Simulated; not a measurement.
# SnAuMg, r2SCAN: a self-consistent calculation at fixed positions

Program: an electronic-structure code (development build), plane waves with its own PAW datasets. The cell is strained, with displaced atoms. It was generated, and needn't be a real material.

## Input

Lengths are in Å, energies in eV and positions fractional. Keys for the starting density, mixing and convergence are left out.

```yaml
crystal:
  lattice:
    - [0.018089, 3.18977, 3.158071]
    - [3.178525, 0.027749, 3.148412]
    - [3.206544, 3.20813, -0.00027]
  atoms:
    - { symbol: Sn, position: [0.016778, 0.971437, 0.981354] }
    - { symbol: Au, position: [0.245993, 0.233748, 0.256378] }
    - { symbol: Mg, position: [0.510502, 0.525414, 0.471882] }
kpoints:
  mp_grid: { grid: [5, 5, 5], shift: [0.0, 0.5, 0.0] }
magnetization:
  spin_polarized: false
scf:
  occupations: { method: fermi_dirac }
  lower_state_search: "off"
hamiltonian:
  pseudopotentials: { kind: paw }
  xc: r2scan
basis:
  ecutwfc: 500
```

## Result

- Free energy: -21129.8188 eV per cell, -7043.2729 eV per atom (its zero depends on the PAW datasets)
- Energy extrapolated to zero smearing: -21129.8069 eV per cell
- Valence electrons: 43
- k-points at the start of the run: 63
- Spin: not polarised

Electrons near each atom are the smooth valence density's integral over a sphere (radii in Å: Sn 1.40, Au 1.40, Mg 1.40). The spheres may overlap, only waves up to 11 Å⁻¹ are summed, and the values aren't ionic charges.

| Atom | Electrons |
|---|---|
| Sn 1 | 12.36 |
| Au 2 | 18.12 |
| Mg 3 | 9.03 |

Long-wave Fourier components of the smooth valence density, as its integral over the cell times exp(-iG·r), in electrons:

| h k l | d, Å | Re | Im |
|---|---|---|---|
| 0 0 1 | 3.683 | 1.33 | -13.9 |
| 1 1 1 | 3.682 | 0.47 | 15.8 |
| 1 0 0 | 3.655 | 2.13 | -14.1 |
| 0 1 0 | 3.640 | 3.14 | -10.6 |
| 1 0 1 | 3.185 | 3.43 | 1.10 |
| 0 1 1 | 3.183 | 3.13 | 1.84 |
| 1 1 0 | 3.153 | 3.37 | -2.57 |
| 1 1 2 | 2.268 | 20.4 | 3.03 |
| 2 1 1 | 2.244 | 20.4 | 0.75 |
| 1 0 -1 | 2.244 | 20.2 | -2.26 |
| 0 1 -1 | 2.237 | 20.0 | -0.48 |
| 1 2 1 | 2.237 | 19.7 | 2.45 |
| 1 -1 0 | 2.235 | 20.1 | -1.74 |
| 2 1 2 | 1.927 | -0.30 | -5.80 |

This state isn't known to be the ground state.
